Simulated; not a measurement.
# Ir5Th, PBE0: a self-consistent calculation at fixed positions

Program: an electronic-structure code (development build), plane waves with its own PAW datasets. The cell matches entry 1522075 of the Crystallography Open Database, at 0.988 times its volume per atom.

## Input

Lengths are in Å, energies in eV and positions fractional. Keys for the starting density, mixing and convergence are left out.

```yaml
crystal:
  lattice:
    - [5.310413, 0.0, 0.0]
    - [-2.655206, 4.598955, 0.0]
    - [0.0, 0.0, 4.250721]
  atoms:
    - { symbol: Ir, position: [0.5, 0.0, 0.5] }
    - { symbol: Ir, position: [0.5, 0.5, 0.5] }
    - { symbol: Ir, position: [0.0, 0.5, 0.5] }
    - { symbol: Ir, position: [0.3333, 0.6667, 0.0] }
    - { symbol: Ir, position: [0.6666, 0.3333, 0.0] }
    - { symbol: Th, position: [0.0, 0.0, 0.0] }
kpoints:
  mp_grid: { grid: [2, 2, 3], shift: [0, 0, 0] }
magnetization:
  spin_polarized: false
scf:
  occupations: { method: fermi_dirac }
hamiltonian:
  pseudopotentials: { kind: paw }
  xc: pbe0
basis:
  ecutwfc: 420
```

## Result

The hybrid ran on the mesh above. Its free energy and density were then corrected to a 4×4×4 mesh, by adding the change that a PBE run showed between the two meshes.

- Free energy: -72906.2513 eV per cell, -12151.0419 eV per atom (its zero depends on the PAW datasets)
- Valence electrons: 97
- k-points at the start of the run: 6
- Spin: not polarised

Electrons near each atom are the smooth valence density's integral over a sphere (radii in Å: Ir 1.40, Th 1.40). The spheres may overlap, only waves up to 11 Å⁻¹ are summed, and the values aren't ionic charges.

| Atom | Electrons |
|---|---|
| Ir 1 | 16.27 |
| Ir 2 | 16.27 |
| Ir 3 | 16.27 |
| Ir 4 | 16.30 |
| Ir 5 | 16.30 |
| Th 6 | 8.48 |

Long-wave Fourier components of the smooth valence density, as its integral over the cell times exp(-iG·r), in electrons:

| h k l | d, Å | Re | Im |
|---|---|---|---|
| 0 1 0 | 4.599 | -19.7 | 0.00 |
| 1 0 0 | 4.599 | -19.7 | 0.00 |
| 1 -1 0 | 4.599 | -19.7 | 0.00 |
| 0 0 1 | 4.251 | -6.16 | 0.00 |
| 0 1 1 | 3.122 | 4.04 | 0.00 |
| 0 1 -1 | 3.122 | 4.04 | 0.00 |
| 1 0 1 | 3.122 | 4.03 | 0.00 |
| 1 0 -1 | 3.122 | 4.03 | 0.00 |
| 1 -1 1 | 3.122 | 4.03 | 0.00 |
| 1 -1 -1 | 3.122 | 4.03 | 0.00 |
| 1 1 0 | 2.655 | 11.2 | 0.01 |
| 1 -2 0 | 2.655 | 11.2 | 0.01 |
| 2 -1 0 | 2.655 | 11.2 | 0.01 |
| 0 2 0 | 2.300 | 15.9 | 0.00 |

This state isn't known to be the ground state.
